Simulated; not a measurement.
# F6KAgCs2, a composed functional: a self-consistent calculation at fixed positions

Program: an electronic-structure code (development build), plane waves with its own PAW datasets. The cell is disordered. It was generated, and needn't be a real material. It carries a charge of -2 e.

## Input

Lengths are in Å, energies in eV and positions fractional. Keys for the starting density, mixing and convergence are left out.

```yaml
crystal:
  lattice:
    - [6.064409, -1.238878, -1.583493]
    - [-1.867287, 6.534011, -0.084185]
    - [-0.435674, 0.178829, 5.438569]
  atoms:
    - { symbol: F, position: [0.963928, 0.653601, 0.513041] }
    - { symbol: F, position: [0.223966, 0.118211, 0.273865] }
    - { symbol: F, position: [0.870948, 0.835263, 0.564312] }
    - { symbol: F, position: [0.702284, 0.886719, 0.289633] }
    - { symbol: F, position: [0.781714, 0.155046, 0.287] }
    - { symbol: F, position: [0.917102, 0.024936, 0.146321] }
    - { symbol: K, position: [0.128441, 0.242219, 0.747727] }
    - { symbol: Ag, position: [0.522246, 0.514834, 0.270269] }
    - { symbol: Cs, position: [0.960271, 0.616055, 0.013757] }
    - { symbol: Cs, position: [0.485256, 0.854073, 0.703313] }
kpoints:
  mp_grid: { grid: [4, 3, 4], shift: [0.0, 0.5, 0.5] }
magnetization:
  spin_polarized: false
scf:
  occupations: { method: fermi_dirac }
  lower_state_search: "off"
hamiltonian:
  pseudopotentials: { kind: paw }
  xc:
    exchange: { pbe: { weight: 1.0, kappa: 0.642, mu: 0.2483 } }
    correlation: pbesol
total_charge: -2
basis:
  ecutwfc: 420
```

## Result

- Free energy: -25411.4381 eV per cell, -2541.1438 eV per atom (its zero depends on the PAW datasets)
- Energy extrapolated to zero smearing: -25411.3671 eV per cell
- Valence electrons: 90
- k-points at the start of the run: 24
- Spin: not polarised

Electrons near each atom are the smooth valence density's integral over a sphere (radii in Å: F 0.96, K 1.40, Ag 1.40, Cs 1.40). The spheres may overlap, only waves up to 11 Å⁻¹ are summed, and the values aren't ionic charges.

| Atom | Electrons |
|---|---|
| F 1 | 6.77 |
| F 2 | 6.67 |
| F 3 | 6.82 |
| F 4 | 6.78 |
| F 5 | 6.73 |
| F 6 | 6.76 |
| K 7 | 7.92 |
| Ag 8 | 18.07 |
| Cs 9 | 6.78 |
| Cs 10 | 6.78 |

Long-wave Fourier components of the smooth valence density, as the integral over the cell of the density times exp(-iG·r), in electrons:

| h k l | d, Å | Re | Im |
|---|---|---|---|
| 0 1 0 | 6.042 | 2.35 | 8.18 |
| 1 -1 0 | 5.427 | 26.6 | 6.55 |
| 1 0 0 | 5.368 | 5.48 | 13.8 |
| 0 0 1 | 5.115 | -10.7 | -25.4 |
| 1 0 -1 | 4.582 | -12.2 | -16.6 |
| 1 -1 -1 | 4.267 | -5.66 | 20.4 |
| 0 1 -1 | 4.167 | 3.60 | -9.88 |
| 0 1 1 | 3.685 | -4.74 | -6.11 |
| 1 -2 0 | 3.371 | -9.19 | 16.4 |
| 1 -1 1 | 3.344 | -1.17 | -12.2 |
| 1 1 0 | 3.329 | 1.16 | 3.56 |
| 1 1 -1 | 3.242 | 2.05 | 15.4 |
| 1 0 1 | 3.191 | 11.1 | 6.80 |
| 2 -1 -1 | 3.077 | -0.03 | -28.2 |

This state isn't known to be the ground state.
